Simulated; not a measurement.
# H2O4In2, r2SCAN: a self-consistent calculation at fixed positions

Program: an electronic-structure code (development build), plane waves with its own PAW datasets. The cell matches entry 1527723 of the Crystallography Open Database, at 1.027 times its volume per atom.

## Input

Lengths are in Å, energies in eV and positions fractional. Keys for the starting density, mixing and convergence are left out.

```yaml
crystal:
  lattice:
    - [5.30740595, 0.0, 0.0]
    - [0.0, 4.60109718, 0.0]
    - [0.0, 0.0, 3.299471]
  atoms:
    - { symbol: H, position: [0.52, 0.213, 0.0] }
    - { symbol: H, position: [0.02, 0.787, 0.5] }
    - { symbol: O, position: [0.636, 0.018, 0.0] }
    - { symbol: O, position: [0.136, 0.982, 0.5] }
    - { symbol: O, position: [0.362, 0.478, 0.0] }
    - { symbol: O, position: [0.862, 0.522, 0.5] }
    - { symbol: In, position: [0.0, 0.26438, 0.0] }
    - { symbol: In, position: [0.5, 0.73562, 0.5] }
kpoints:
  mp_grid: { grid: [4, 4, 6], shift: [0.0, 0.5, 0.0] }
magnetization:
  spin_polarized: false
scf:
  occupations: { method: fermi_dirac, width: 0.0241 }
  lower_state_search: "off"
hamiltonian:
  pseudopotentials: { kind: paw }
  xc: r2scan
basis:
  ecutwfc: 500
```

## Result

- Free energy: -13531.9830 eV per cell, -1691.4979 eV per atom (its zero depends on the PAW datasets)
- Energy extrapolated to zero smearing: -13531.9830 eV per cell
- Valence electrons: 52
- k-points at the start of the run: 24
- Spin: not polarised

Electrons near each atom are the smooth valence density's integral over a sphere (radii in Å: H 0.66, O 0.95, In 1.40). The spheres may overlap, only waves up to 11 Å⁻¹ are summed, and the values aren't ionic charges.

| Atom | Electrons |
|---|---|
| H 1 | 0.85 |
| H 2 | 0.85 |
| O 3 | 5.83 |
| O 4 | 5.83 |
| O 5 | 5.74 |
| O 6 | 5.74 |
| In 7 | 11.54 |
| In 8 | 11.54 |

Long-wave Fourier components of the smooth valence density, as its integral over the cell times exp(-iG·r), in electrons:

| h k l | d, Å | Re | Im |
|---|---|---|---|
| 0 1 0 | 4.601 | -1.49 | 0.00 |
| 1 1 0 | 3.477 | -0.03 | -14.0 |
| 1 -1 0 | 3.477 | 0.03 | 14.0 |
| 1 0 1 | 2.802 | 1.94 | 0.00 |
| 1 0 -1 | 2.802 | 1.94 | 0.00 |
| 0 1 1 | 2.681 | 0.00 | -16.6 |
| 0 1 -1 | 2.681 | 0.00 | -16.6 |
| 2 0 0 | 2.654 | 11.9 | -0.23 |
| 1 1 1 | 2.393 | -1.37 | 11.4 |
| 1 1 -1 | 2.393 | -1.37 | 11.4 |
| 1 -1 1 | 2.393 | -1.37 | 11.4 |
| 1 -1 -1 | 2.393 | -1.37 | 11.4 |
| 0 2 0 | 2.300 | 1.92 | 0.00 |
| 2 1 0 | 2.299 | -0.70 | -14.3 |

This state isn't known to be the ground state.
